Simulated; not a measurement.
# PdO2Ag2, PBE: a self-consistent calculation at fixed positions

Program: an electronic-structure code (development build), plane waves with its own PAW datasets. The cell is disordered. It was generated, and needn't be a real material.

## Input

Lengths are in Å, energies in eV and positions fractional. Keys for the starting density, mixing and convergence are left out.

```yaml
crystal:
  lattice:
    - [3.864765, -1.361783, -1.036217]
    - [0.076208, 4.573647, -0.899702]
    - [0.25071, 0.205797, 4.166642]
  atoms:
    - { symbol: Pd, position: [0.706853, 0.457112, 0.452371] }
    - { symbol: O, position: [0.986319, 0.506183, 0.024794] }
    - { symbol: O, position: [0.213628, 0.490337, 0.434909] }
    - { symbol: Ag, position: [0.057118, 0.078856, 0.708497] }
    - { symbol: Ag, position: [0.520172, 0.777615, 0.96726] }
kpoints:
  mp_grid: { grid: [5, 4, 5], shift: [0.5, 0.5, 0.0] }
magnetization:
  spin_polarized: false
scf:
  occupations: { method: fermi_dirac }
  lower_state_search: "off"
hamiltonian:
  pseudopotentials: { kind: paw }
  xc: pbe
basis:
  ecutwfc: 420
```

## Result

- Free energy: -23281.9552 eV per cell, -4656.3910 eV per atom (its zero depends on the PAW datasets)
- Energy extrapolated to zero smearing: -23281.9068 eV per cell
- Valence electrons: 68
- k-points at the start of the run: 50
- Spin: not polarised

Electrons near each atom are the smooth valence density's integral over a sphere (radii in Å: Pd 1.40, O 0.95, Ag 1.40). The spheres may overlap, only waves up to 11 Å⁻¹ are summed, and the values aren't ionic charges.

| Atom | Electrons |
|---|---|
| Pd 1 | 17.20 |
| O 2 | 5.40 |
| O 3 | 5.48 |
| Ag 4 | 17.95 |
| Ag 5 | 17.96 |

Long-wave Fourier components of the smooth valence density, as its integral over the cell times exp(-iG·r), in electrons:

| h k l | d, Å | Re | Im |
|---|---|---|---|
| 0 1 0 | 4.412 | -7.97 | 3.97 |
| 0 0 1 | 4.002 | -2.16 | 10.6 |
| 1 0 0 | 3.956 | 1.61 | 5.59 |
| 1 -1 0 | 3.497 | 7.67 | 6.95 |
| 0 1 -1 | 3.325 | 7.96 | 0.23 |
| 1 0 -1 | 3.254 | -15.4 | -13.2 |
| 1 -1 -1 | 2.715 | -1.32 | 5.10 |
| 0 1 1 | 2.700 | 10.9 | 31.2 |
| 1 1 0 | 2.592 | 4.37 | -24.4 |
| 1 -1 1 | 2.559 | -11.9 | 27.4 |
| 1 1 -1 | 2.532 | -21.7 | -9.31 |
| 1 0 1 | 2.514 | -2.92 | 4.51 |
| 1 -2 0 | 2.223 | 23.0 | 13.3 |
| 0 2 0 | 2.206 | 9.90 | -0.27 |

This state isn't known to be the ground state.
